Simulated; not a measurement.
# CaSe2, r2SCAN: a self-consistent calculation at fixed positions

Program: an electronic-structure code (development build), plane waves with its own PAW datasets. The cell is a known structure type with other elements put in, then strained and with its atoms displaced. It was generated, and needn't be a real material.

## Input

Lengths are in Å, energies in eV and positions fractional. Keys for the starting density, mixing and convergence are left out.

```yaml
crystal:
  lattice:
    - [0.028143, 3.39134, 3.368356]
    - [3.331405, 0.06111, 3.33539]
    - [3.294188, 3.321156, 0.098327]
  atoms:
    - { symbol: Ca, position: [0.976473, 0.05157, 0.022739] }
    - { symbol: Se, position: [0.26186, 0.223696, 0.266723] }
    - { symbol: Se, position: [0.737042, 0.728338, 0.805347] }
kpoints:
  mp_grid: { grid: [5, 5, 5], shift: [0.0, 0.5, 0.0] }
magnetization:
  spin_polarized: false
scf:
  occupations: { method: methfessel_paxton, width: 0.0239 }
  lower_state_search: "off"
hamiltonian:
  pseudopotentials: { kind: paw }
  xc: r2scan
basis:
  ecutwfc: 500
```

## Result

- Free energy: -12780.4543 eV per cell, -4260.1514 eV per atom (its zero depends on the PAW datasets)
- Energy extrapolated to zero smearing: -12780.4542 eV per cell
- Valence electrons: 42
- k-points at the start of the run: 63
- Spin: not polarised

Electrons near each atom are the smooth valence density's integral over a sphere (radii in Å: Ca 1.40, Se 1.40). The spheres may overlap, only waves up to 11 Å⁻¹ are summed, and the values aren't ionic charges.

| Atom | Electrons |
|---|---|
| Ca 1 | 8.64 |
| Se 2 | 14.95 |
| Se 3 | 14.96 |

Long-wave Fourier components of the smooth valence density, as its integral over the cell times exp(-iG·r), in electrons:

| h k l | d, Å | Re | Im |
|---|---|---|---|
| 1 1 1 | 3.893 | 4.96 | -2.05 |
| 1 0 0 | 3.848 | 4.69 | 1.00 |
| 0 1 0 | 3.799 | 6.64 | -2.12 |
| 0 0 1 | 3.741 | 9.41 | -1.59 |
| 1 0 1 | 3.324 | -16.5 | 5.17 |
| 1 1 0 | 3.300 | -16.8 | -4.64 |
| 0 1 1 | 3.298 | -17.4 | -1.04 |
| 2 1 1 | 2.390 | 22.7 | -2.03 |
| 1 2 1 | 2.357 | 21.6 | -1.23 |
| 1 -1 0 | 2.345 | 21.7 | -0.65 |
| 1 1 2 | 2.337 | 20.9 | -7.18 |
| 1 0 -1 | 2.310 | 21.2 | 5.23 |
| 0 1 -1 | 2.297 | 20.6 | 5.70 |
| 2 1 2 | 2.026 | 5.00 | -1.48 |

This state isn't known to be the ground state.
